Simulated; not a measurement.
# Se3, r2SCAN: a self-consistent calculation at fixed positions

Program: an electronic-structure code (development build), plane waves with its own PAW datasets. The cell matches entry 7228524 of the Crystallography Open Database, at 0.974 times its volume per atom.

## Input

Lengths are in Å, energies in eV and positions fractional. Keys for the starting density, mixing and convergence are left out.

```yaml
crystal:
  lattice:
    - [4.27432192, 0.0, 0.0]
    - [-2.13716096, 3.70166685, 0.0]
    - [0.0, 0.0, 4.9270914]
  atoms:
    - { symbol: Se, position: [0.0, 0.2287, 0.6667] }
    - { symbol: Se, position: [0.7713, 0.7713, 3.0e-05] }
    - { symbol: Se, position: [0.2287, 0.0, 0.33337] }
kpoints:
  mp_grid: { grid: [5, 5, 4], shift: [0.0, 0.0, 0.5] }
magnetization:
  spin_polarized: false
scf:
  occupations: { method: fermi_dirac }
  lower_state_search: "off"
hamiltonian:
  pseudopotentials: { kind: paw }
  xc: r2scan
basis:
  ecutwfc: 500
```

## Result

- Free energy: -16434.3239 eV per cell, -5478.1080 eV per atom (its zero depends on the PAW datasets)
- Energy extrapolated to zero smearing: -16434.3238 eV per cell
- Valence electrons: 48
- k-points at the start of the run: 14
- Spin: not polarised

Electrons near each atom are the smooth valence density's integral over a sphere (radii in Å: Se 1.40). The spheres may overlap, only waves up to 11 Å⁻¹ are summed, and the values aren't ionic charges.

| Atom | Electrons |
|---|---|
| Se 1 | 15.01 |
| Se 2 | 15.00 |
| Se 3 | 15.01 |

Long-wave Fourier components of the smooth valence density, as its integral over the cell times exp(-iG·r), in electrons:

| h k l | d, Å | Re | Im |
|---|---|---|---|
| 0 1 0 | 3.702 | 15.3 | 0.00 |
| 1 0 0 | 3.702 | 15.3 | 0.00 |
| 1 -1 0 | 3.702 | 15.3 | 0.00 |
| 0 1 1 | 2.959 | 4.52 | 7.82 |
| 0 1 -1 | 2.959 | -13.9 | 24.0 |
| 1 0 1 | 2.959 | -13.9 | 24.0 |
| 1 0 -1 | 2.959 | 4.51 | 7.82 |
| 1 -1 1 | 2.959 | -9.03 | 0.00 |
| 1 -1 -1 | 2.959 | 27.7 | 0.01 |
| 1 1 0 | 2.137 | -5.84 | -14.1 |
| 1 -2 0 | 2.137 | -5.84 | -14.1 |
| 2 -1 0 | 2.137 | -5.84 | 14.1 |
| 0 1 2 | 2.051 | -10.4 | 18.0 |
| 0 1 -2 | 2.051 | 3.50 | 6.07 |

This state isn't known to be the ground state.
